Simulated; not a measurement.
# Cr2YCu3F7, r2SCAN: a self-consistent calculation at fixed positions

Program: an electronic-structure code (development build), plane waves with its own PAW datasets. The cell is a known structure type with other elements put in, at an estimated volume. It was generated, and needn't be a real material.

## Input

Lengths are in Å, energies in eV and positions fractional. Keys for the starting density, mixing and convergence are left out.

```yaml
crystal:
  lattice:
    - [3.57421115, 0.0, 0.0]
    - [0.0, 3.63512599, 0.0]
    - [0.0, 0.0, 10.92549497]
  atoms:
    - { symbol: Cr, position: [0.5, 0.5, 0.1839] }
    - { symbol: Cr, position: [0.5, 0.5, 0.8161] }
    - { symbol: "Y", position: [0.5, 0.5, 0.5] }
    - { symbol: Cu, position: [0.0, 0.0, 0.0] }
    - { symbol: Cu, position: [0.0, 0.0, 0.3547] }
    - { symbol: Cu, position: [0.0, 0.0, 0.6453] }
    - { symbol: F, position: [0.0, 0.0, 0.1581] }
    - { symbol: F, position: [0.0, 0.0, 0.8419] }
    - { symbol: F, position: [0.5, 0.0, 0.3779] }
    - { symbol: F, position: [0.5, 0.0, 0.6221] }
    - { symbol: F, position: [0.0, 0.5, 0.3776] }
    - { symbol: F, position: [0.0, 0.5, 0.6224] }
    - { symbol: F, position: [0.0, 0.5, 0.0] }
kpoints:
  mp_grid: { grid: [5, 5, 2], shift: [0.0, 0.0, 0.5] }
magnetization:
  spin_polarized: false
scf:
  occupations: { method: fermi_dirac }
  lower_state_search: "off"
hamiltonian:
  pseudopotentials: { kind: paw }
  xc: r2scan
basis:
  ecutwfc: 500
```

## Result

- Free energy: -36172.6097 eV per cell, -2782.5084 eV per atom (its zero depends on the PAW datasets)
- Energy extrapolated to zero smearing: -36172.3824 eV per cell
- Valence electrons: 145
- k-points at the start of the run: 9
- Spin: not polarised

Electrons near each atom are the smooth valence density's integral over a sphere (radii in Å: Cr 1.40, Y 1.40, Cu 1.40, F 0.96). The spheres may overlap, only waves up to 11 Å⁻¹ are summed, and the values aren't ionic charges.

| Atom | Electrons |
|---|---|
| Cr 1 | 12.83 |
| Cr 2 | 12.83 |
| Y 3 | 9.25 |
| Cu 4 | 20.50 |
| Cu 5 | 20.27 |
| Cu 6 | 20.27 |
| F 7 | 6.81 |
| F 8 | 6.81 |
| F 9 | 6.93 |
| F 10 | 6.93 |
| F 11 | 6.91 |
| F 12 | 6.91 |
| F 13 | 6.82 |

Long-wave Fourier components of the smooth valence density, as its integral over the cell times exp(-iG·r), in electrons:

| h k l | d, Å | Re | Im |
|---|---|---|---|
| 0 0 1 | 10.925 | -8.79 | 0.00 |
| 0 0 2 | 5.463 | 2.78 | 0.00 |
| 0 0 3 | 3.642 | 28.4 | 0.00 |
| 0 1 0 | 3.635 | 25.9 | 0.00 |
| 1 0 0 | 3.574 | 37.3 | 0.00 |
| 0 1 1 | 3.449 | -5.20 | 0.00 |
| 0 1 -1 | 3.449 | -5.20 | 0.00 |
| 1 0 1 | 3.397 | 6.20 | 0.00 |
| 1 0 -1 | 3.397 | 6.20 | 0.00 |
| 0 1 2 | 3.026 | 4.92 | 0.00 |
| 0 1 -2 | 3.026 | 4.92 | 0.00 |
| 1 0 2 | 2.991 | 15.7 | 0.00 |
| 1 0 -2 | 2.991 | 15.7 | 0.00 |
| 0 0 4 | 2.731 | -29.6 | 0.00 |

This state isn't known to be the ground state.
